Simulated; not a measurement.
# Mn2F6, r2SCAN with spin-orbit coupling: a self-consistent calculation at fixed positions

Program: an electronic-structure code (development build), plane waves with its own PAW datasets. The cell is a known structure type with other elements put in, at an estimated volume. It was generated, and needn't be a real material.

## Input

Lengths are in Å, energies in eV and positions fractional. Keys for the starting density, mixing and convergence are left out.

```yaml
crystal:
  lattice:
    - [0.0, 3.831554, 3.831554]
    - [3.831554, 0.0, 3.831554]
    - [3.831554, 3.831554, 0.0]
  atoms:
    - { symbol: Mn, position: [0.0, 0.0, 0.0], spin: 4.5, spin_axis: [0.70711, 0.70711, 0.0] }
    - { symbol: Mn, position: [0.5, 0.5, 0.5], spin: 4.5, spin_axis: [0.70711, 0.70711, 0.0] }
    - { symbol: F, position: [0.724, 0.276, 0.276] }
    - { symbol: F, position: [0.276, 0.724, 0.276] }
    - { symbol: F, position: [0.276, 0.724, 0.724] }
    - { symbol: F, position: [0.724, 0.276, 0.724] }
    - { symbol: F, position: [0.276, 0.276, 0.724] }
    - { symbol: F, position: [0.724, 0.724, 0.276] }
kpoints:
  mp_grid: { grid: [4, 4, 4], shift: [0.0, 0.0, 0.0] }
magnetization:
  noncollinear: true
  spin_orbit: true
scf:
  occupations: { method: fermi_dirac }
hamiltonian:
  pseudopotentials: { kind: paw_fr }
  xc: r2scan
basis:
  ecutwfc: 500
```

## Result

- Free energy: -12668.1872 eV per cell, -1583.5234 eV per atom (its zero depends on the PAW datasets)
- Energy extrapolated to zero smearing: -12668.1872 eV per cell
- Valence electrons: 72
- k-points at the start of the run: 18
- Spin: spinor wavefunctions
- Total spin moment of the cell: about (5.7, 5.7, 0.0) μB

Electrons near each atom are the smooth valence density's integral over a sphere (radii in Å: Mn 1.40, F 0.96). The spheres may overlap, only waves up to 11 Å⁻¹ are summed, and the values aren't ionic charges. The spin moments are the program's own, under a smooth weight round each atom that overlaps its neighbours', so an atom can show some of a neighbour's spin and they needn't add up to the total.

| Atom | Electrons | Spin moment (x, y, z), μB |
|---|---|---|
| Mn 1 | 13.94 | 3.05, 3.05, 0.00 |
| Mn 2 | 18.28 | 1.89, 1.89, 0.00 |
| F 3 | 6.83 | 0.33, 0.33, 0.00 |
| F 4 | 6.83 | 0.33, 0.33, 0.00 |
| F 5 | 6.83 | 0.33, 0.33, 0.00 |
| F 6 | 6.83 | 0.33, 0.33, 0.00 |
| F 7 | 6.83 | 0.33, 0.33, 0.00 |
| F 8 | 6.83 | 0.33, 0.33, 0.00 |

Long-wave Fourier components of the smooth valence density, as the integral over the cell of the density times exp(-iG·r), in electrons:

| h k l | d, Å | Re | Im |
|---|---|---|---|
| 1 1 1 | 4.424 | -6.07 | 0.00 |
| 0 0 1 | 4.424 | -6.07 | 0.00 |
| 0 1 0 | 4.424 | -6.07 | 0.00 |
| 1 0 0 | 4.424 | -6.07 | 0.00 |
| 0 1 1 | 3.832 | 35.6 | 0.00 |
| 1 0 1 | 3.832 | 35.6 | 0.00 |
| 1 1 0 | 3.832 | 35.6 | 0.00 |
| 1 1 2 | 2.709 | 9.84 | 0.00 |
| 1 2 1 | 2.709 | 9.84 | 0.00 |
| 1 -1 0 | 2.709 | 9.84 | 0.00 |
| 2 1 1 | 2.709 | 9.84 | 0.00 |
| 0 1 -1 | 2.709 | 9.84 | 0.00 |
| 1 0 -1 | 2.709 | 9.84 | 0.00 |
| 0 2 1 | 2.311 | 1.60 | 0.00 |

This state isn't known to be the ground state.
